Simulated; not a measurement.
# Ir2O12Ba4Sr2, r2SCAN: a self-consistent calculation at fixed positions

Program: an electronic-structure code (development build), plane waves with its own PAW datasets. The cell is a slab in vacuum. It was generated, and needn't be a real material.

## Input

Lengths are in Å, energies in eV and positions fractional. Keys for the starting density, mixing and convergence are left out.

```yaml
crystal:
  lattice:
    - [6.178234, 0.0, 0.0]
    - [2.786766, 5.445314, 0.0]
    - [0.0, 0.0, 25.95251397]
  atoms:
    - { symbol: Ir, position: [0.513474, 0.552823, 0.32752126] }
    - { symbol: Ir, position: [0.826658, 0.821159, 0.51963588] }
    - { symbol: O, position: [0.835436, 0.348022, 0.37736005] }
    - { symbol: O, position: [0.12765, 0.661928, 0.56300241] }
    - { symbol: O, position: [0.986166, 0.982533, 0.47218694] }
    - { symbol: O, position: [0.31299, 0.262872, 0.66632172] }
    - { symbol: O, position: [0.388544, 0.838156, 0.3709992] }
    - { symbol: O, position: [0.696418, 0.101648, 0.56266159] }
    - { symbol: O, position: [0.56569, 0.956699, 0.47262184] }
    - { symbol: O, position: [0.908504, 0.183733, 0.67247874] }
    - { symbol: O, position: [0.025877, 0.492283, 0.4786361] }
    - { symbol: O, position: [0.28523, 0.821658, 0.66897648] }
    - { symbol: O, position: [0.396261, 0.401763, 0.36685078] }
    - { symbol: O, position: [0.701197, 0.645675, 0.55482605] }
    - { symbol: Ba, position: [0.53671, 0.486059, 0.47000834] }
    - { symbol: Ba, position: [0.871946, 0.74028, 0.65910593] }
    - { symbol: Ba, position: [0.880517, 0.827234, 0.3751113] }
    - { symbol: Ba, position: [0.192394, 0.114972, 0.55898768] }
    - { symbol: Sr, position: [0.186093, 0.132023, 0.41759567] }
    - { symbol: Sr, position: [0.510906, 0.464795, 0.60865317] }
kpoints:
  mp_grid: { grid: [4, 4, 1], shift: [0.0, 0.0, 0.0] }
magnetization:
  spin_polarized: false
scf:
  occupations: { method: fermi_dirac, width: 0.0343 }
  lower_state_search: "off"
hamiltonian:
  pseudopotentials: { kind: paw }
  xc: r2scan
efield:
  axis: 3
  dipole_correction: true
  amplitude: 0.257
basis:
  ecutwfc: 500
```

## Result

- Free energy: -61685.8181 eV per cell, -3084.2909 eV per atom (its zero depends on the PAW datasets)
- Energy extrapolated to zero smearing: -61685.7692 eV per cell
- Valence electrons: 166
- k-points at the start of the run: 10
- Spin: not polarised

Electrons near each atom are the smooth valence density's integral over a sphere (radii in Å: Ir 1.40, O 0.95, Ba 1.40, Sr 1.40). The spheres may overlap, only waves up to 11 Å⁻¹ are summed, and the values aren't ionic charges.

| Atom | Electrons |
|---|---|
| Ir 1 | 16.35 |
| Ir 2 | 16.73 |
| O 3 | 5.54 |
| O 4 | 5.64 |
| O 5 | 5.64 |
| O 6 | 5.33 |
| O 7 | 5.72 |
| O 8 | 5.70 |
| O 9 | 5.70 |
| O 10 | 5.28 |
| O 11 | 5.59 |
| O 12 | 5.32 |
| O 13 | 5.76 |
| O 14 | 5.77 |
| Ba 15 | 7.31 |
| Ba 16 | 7.28 |
| Ba 17 | 7.28 |
| Ba 18 | 7.30 |
| Sr 19 | 8.41 |
| Sr 20 | 8.17 |

Long-wave Fourier components of the smooth valence density, as its integral over the cell times exp(-iG·r), in electrons:

| h k l | d, Å | Re | Im |
|---|---|---|---|
| 0 0 1 | 25.953 | -127 | -1.96 |
| 0 0 2 | 12.976 | 44.8 | 2.55 |
| 0 0 3 | 8.651 | 16.0 | -0.21 |
| 0 0 4 | 6.488 | -19.9 | -6.15 |
| 1 0 0 | 5.500 | -4.85 | 10.1 |
| 0 1 0 | 5.445 | -5.64 | 16.2 |
| 1 0 1 | 5.380 | -0.85 | 3.20 |
| 1 0 -1 | 5.380 | -1.96 | -26.0 |
| 0 1 1 | 5.329 | 1.22 | -2.15 |
| 0 1 -1 | 5.329 | -2.68 | -25.5 |
| 1 1 0 | 5.244 | 9.35 | 2.42 |
| 0 0 5 | 5.191 | -11.3 | 14.8 |
| 1 1 1 | 5.140 | -10.2 | -15.7 |
| 1 1 -1 | 5.140 | 9.38 | 4.39 |

This state isn't known to be the ground state.
